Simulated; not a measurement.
# Cu2O2Ru, B3LYP5: a self-consistent calculation at fixed positions

Program: an electronic-structure code (development build), plane waves with its own PAW datasets. The cell is a known structure type with other elements put in, then strained and with its atoms displaced. It was generated, and needn't be a real material.

## Input

Lengths are in Å, energies in eV and positions fractional. Keys for the starting density, mixing and convergence are left out.

```yaml
crystal:
  lattice:
    - [2.744944, -0.029819, 0.021091]
    - [-1.398296, 2.418519, 0.017802]
    - [-1.322973, 0.906293, 7.468101]
  atoms:
    - { symbol: Cu, position: [0.200685, 0.764643, 0.642615], spin: 1.0 }
    - { symbol: Cu, position: [0.772949, 0.193041, 0.354231], spin: 1.0 }
    - { symbol: O, position: [0.395601, 0.646967, 0.135477] }
    - { symbol: O, position: [0.636953, 0.385398, 0.873007] }
    - { symbol: Ru, position: [0.027081, 0.024539, 0.000473], spin: 2.0 }
kpoints:
  mp_grid: { grid: [8, 7, 3], shift: [0, 0, 0] }
magnetization:
  spin_polarized: true
scf:
  occupations: { method: gaussian, width: 0.0536 }
hamiltonian:
  pseudopotentials: { kind: paw }
  xc: b3lyp5
basis:
  ecutwfc: 420
```

## Result

- Free energy: -20274.4348 eV per cell, -4054.8870 eV per atom (its zero depends on the PAW datasets)
- Energy extrapolated to zero smearing: -20274.4348 eV per cell
- Valence electrons: 66
- k-points at the start of the run: 85
- Spin: collinear
- Total spin moment of the cell: about 1.2 μB

Electrons near each atom are the smooth valence density's integral over a sphere (radii in Å: Cu 1.40, O 0.95, Ru 1.40). The spheres may overlap, only waves up to 11 Å⁻¹ are summed, and the values aren't ionic charges. The spin moments are the program's own, from other spheres that don't overlap.

| Atom | Electrons | Spin moment, μB |
|---|---|---|
| Cu 1 | 18.43 | 0.01 |
| Cu 2 | 18.47 | 0.01 |
| O 3 | 6.03 | 0.10 |
| O 4 | 6.08 | 0.10 |
| Ru 5 | 17.31 | 0.64 |

Long-wave Fourier components of the smooth valence density, as its integral over the cell times exp(-iG·r), in electrons:

| h k l | d, Å | Re | Im |
|---|---|---|---|
| 0 0 1 | 7.467 | -0.07 | -0.47 |
| 0 0 2 | 3.733 | 3.10 | -0.18 |
| 0 0 3 | 2.489 | 26.1 | 1.14 |
| 1 -1 -1 | 2.392 | 7.52 | -0.58 |
| 0 1 0 | 2.383 | 8.13 | 0.12 |
| 0 1 1 | 2.361 | -15.2 | -4.56 |
| 1 0 0 | 2.354 | 7.78 | -0.22 |
| 1 -1 0 | 2.353 | -15.7 | 1.04 |
| 1 0 -1 | 2.298 | -15.6 | -2.88 |
| 1 -1 -2 | 2.209 | 15.7 | -1.53 |
| 1 0 1 | 2.196 | 15.2 | 1.14 |
| 0 1 -1 | 2.189 | 15.1 | 1.40 |
| 0 1 2 | 2.139 | 32.9 | 1.46 |
| 1 -1 1 | 2.121 | 32.8 | -1.12 |

This state isn't known to be the ground state.
